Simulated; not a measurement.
# W2As2Na2O10, a composed functional: a self-consistent calculation at fixed positions

Program: an electronic-structure code (development build), plane waves with its own PAW datasets. The cell is a known structure type with other elements put in, then strained and with its atoms displaced. It was generated, and needn't be a real material.

## Input

Lengths are in Å, energies in eV and positions fractional. Keys for the starting density, mixing and convergence are left out.

```yaml
crystal:
  lattice:
    - [6.450862, -0.000237, 0.001601]
    - [-0.000307, 8.513856, 0.056326]
    - [-2.998699, 0.042985, 6.405809]
  atoms:
    - { symbol: W, position: [0.730219, 0.258204, 0.006149] }
    - { symbol: W, position: [0.246264, 0.768163, 0.947765] }
    - { symbol: As, position: [0.238785, 0.440018, 0.230004] }
    - { symbol: As, position: [0.790695, 0.955854, 0.757806] }
    - { symbol: Na, position: [0.26211, 0.409395, 0.717682] }
    - { symbol: Na, position: [0.731785, 0.909445, 0.288836] }
    - { symbol: O, position: [0.783363, 0.186366, 0.743661] }
    - { symbol: O, position: [0.239848, 0.659673, 0.25908] }
    - { symbol: O, position: [0.840609, 0.029026, 0.149503] }
    - { symbol: O, position: [0.139086, 0.532204, 0.860039] }
    - { symbol: O, position: [0.086458, 0.325643, 0.099589] }
    - { symbol: O, position: [0.956777, 0.813547, 0.897394] }
    - { symbol: O, position: [0.646066, 0.466582, 0.856865] }
    - { symbol: O, position: [0.368454, 0.966333, 0.105742] }
    - { symbol: O, position: [0.427199, 0.154467, 0.920336] }
    - { symbol: O, position: [0.568861, 0.691708, 0.080292] }
kpoints:
  mp_grid: { grid: [3, 2, 3], shift: [0.5, 0.5, 0.5] }
magnetization:
  spin_polarized: false
scf:
  occupations: { method: cold, width: 0.1672 }
  lower_state_search: "off"
hamiltonian:
  pseudopotentials: { kind: paw }
  xc: { exchange: r2scan, correlation: pbesol }
basis:
  ecutwfc: 500
```

## Result

- Free energy: -39220.1633 eV per cell, -2451.2602 eV per atom (its zero depends on the PAW datasets)
- Energy extrapolated to zero smearing: -39220.1752 eV per cell
- Valence electrons: 136
- k-points at the start of the run: 9
- Spin: not polarised

Electrons near each atom are the smooth valence density's integral over a sphere (radii in Å: W 1.40, As 1.40, Na 1.40, O 0.95). The spheres may overlap, only waves up to 11 Å⁻¹ are summed, and the values aren't ionic charges.

| Atom | Electrons |
|---|---|
| W 1 | 12.18 |
| W 2 | 12.65 |
| As 3 | 15.96 |
| As 4 | 14.67 |
| Na 5 | 8.73 |
| Na 6 | 9.08 |
| O 7 | 5.56 |
| O 8 | 5.53 |
| O 9 | 5.59 |
| O 10 | 5.61 |
| O 11 | 6.23 |
| O 12 | 6.01 |
| O 13 | 5.50 |
| O 14 | 5.53 |
| O 15 | 5.50 |
| O 16 | 5.54 |

Long-wave Fourier components of the smooth valence density, as its integral over the cell times exp(-iG·r), in electrons:

| h k l | d, Å | Re | Im |
|---|---|---|---|
| 0 1 0 | 8.513 | 1.10 | -0.79 |
| 0 0 1 | 6.406 | 55.3 | 4.14 |
| 1 0 0 | 5.843 | 2.13 | -1.46 |
| 1 0 -1 | 5.678 | 14.0 | -6.51 |
| 0 1 1 | 5.152 | 6.17 | 4.53 |
| 0 1 -1 | 5.086 | -4.36 | -5.01 |
| 1 1 0 | 4.830 | 9.37 | 40.5 |
| 1 -1 0 | 4.805 | -8.70 | 37.9 |
| 1 -1 -1 | 4.738 | -33.0 | -5.13 |
| 1 1 -1 | 4.710 | 22.5 | -12.8 |
| 0 2 0 | 4.257 | 7.41 | 21.8 |
| 1 0 1 | 3.620 | -15.5 | 1.31 |
| 0 2 1 | 3.567 | -12.9 | -0.22 |
| 0 2 -1 | 3.524 | -14.0 | 2.21 |

This state isn't known to be the ground state.
